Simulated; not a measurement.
# Si2Cu4Mg2Se7, r2SCAN: a self-consistent calculation at fixed positions

Program: an electronic-structure code (development build), plane waves with its own PAW datasets. The cell is a crystal's, with a point defect. It was generated, and needn't be a real material.

## Input

Lengths are in Å, energies in eV and positions fractional. Keys for the starting density, mixing and convergence are left out.

```yaml
crystal:
  lattice:
    - [7.795631, 0.046335, -0.035517]
    - [0.0396, 6.838244, 0.082766]
    - [-0.02906, 0.079234, 6.339737]
  atoms:
    - { symbol: Si, position: [0.001778, 0.324127, 0.002975] }
    - { symbol: Si, position: [0.503884, 0.679733, 0.501153] }
    - { symbol: Cu, position: [0.259614, 0.182085, 0.491812], spin: 1.0 }
    - { symbol: Cu, position: [0.241255, 0.820768, 0.991647], spin: 1.0 }
    - { symbol: Cu, position: [0.745329, 0.178976, 0.496177], spin: 1.0 }
    - { symbol: Cu, position: [0.749588, 0.821848, 0.002036], spin: 1.0 }
    - { symbol: Mg, position: [0.003228, 0.659563, 0.501501] }
    - { symbol: Mg, position: [0.50441, 0.349251, 0.995114] }
    - { symbol: Se, position: [0.2354, 0.157356, 0.118035] }
    - { symbol: Se, position: [0.266815, 0.84143, 0.62843] }
    - { symbol: Se, position: [0.761607, 0.160976, 0.115892] }
    - { symbol: Se, position: [0.002779, 0.302496, 0.651968] }
    - { symbol: Se, position: [0.500347, 0.699208, 0.152398] }
    - { symbol: Se, position: [0.001701, 0.643084, 0.117004] }
    - { symbol: Se, position: [0.498577, 0.35703, 0.610836] }
kpoints:
  mp_grid: { grid: [3, 3, 3], shift: [0.0, 0.5, 0.0] }
magnetization:
  spin_polarized: true
scf:
  occupations: { method: fermi_dirac, width: 0.0311 }
hamiltonian:
  pseudopotentials: { kind: paw }
  xc: r2scan
basis:
  ecutwfc: 500
```

## Result

- Free energy: -70008.9065 eV per cell, -4667.2604 eV per atom (its zero depends on the PAW datasets)
- Energy extrapolated to zero smearing: -70008.9065 eV per cell
- Valence electrons: 216
- k-points at the start of the run: 14
- Spin: collinear, with every site's spin moment under 0.01 μB

Electrons near each atom are the smooth valence density's integral over a sphere (radii in Å: Si 1.40, Cu 1.40, Mg 1.40, Se 1.40). The spheres may overlap, only waves up to 11 Å⁻¹ are summed, and the values aren't ionic charges.

| Atom | Electrons |
|---|---|
| Si 1 | 3.67 |
| Si 2 | 3.46 |
| Cu 3 | 18.67 |
| Cu 4 | 18.72 |
| Cu 5 | 18.44 |
| Cu 6 | 18.45 |
| Mg 7 | 8.91 |
| Mg 8 | 9.07 |
| Se 9 | 15.27 |
| Se 10 | 15.29 |
| Se 11 | 15.25 |
| Se 12 | 15.30 |
| Se 13 | 15.36 |
| Se 14 | 15.29 |
| Se 15 | 15.33 |

Long-wave Fourier components of the smooth valence density, as its integral over the cell times exp(-iG·r), in electrons:

| h k l | d, Å | Re | Im |
|---|---|---|---|
| 1 0 0 | 7.795 | 0.07 | -15.3 |
| 0 1 0 | 6.836 | 14.0 | -12.2 |
| 0 0 1 | 6.338 | 11.0 | -9.67 |
| 1 1 0 | 5.170 | 12.1 | -3.19 |
| 1 -1 0 | 5.110 | -11.2 | -11.2 |
| 1 0 -1 | 4.940 | -12.6 | 8.31 |
| 1 0 1 | 4.895 | 8.47 | 11.6 |
| 0 1 1 | 4.706 | 15.7 | 44.4 |
| 0 1 -1 | 4.592 | -3.69 | 53.7 |
| 1 1 1 | 4.031 | 0.28 | 14.2 |
| 1 -1 -1 | 4.027 | 3.63 | 11.9 |
| 1 1 -1 | 3.982 | -8.85 | -8.55 |
| 1 -1 1 | 3.931 | 14.3 | -0.41 |
| 2 0 0 | 3.897 | -32.0 | -0.32 |

This state isn't known to be the ground state.
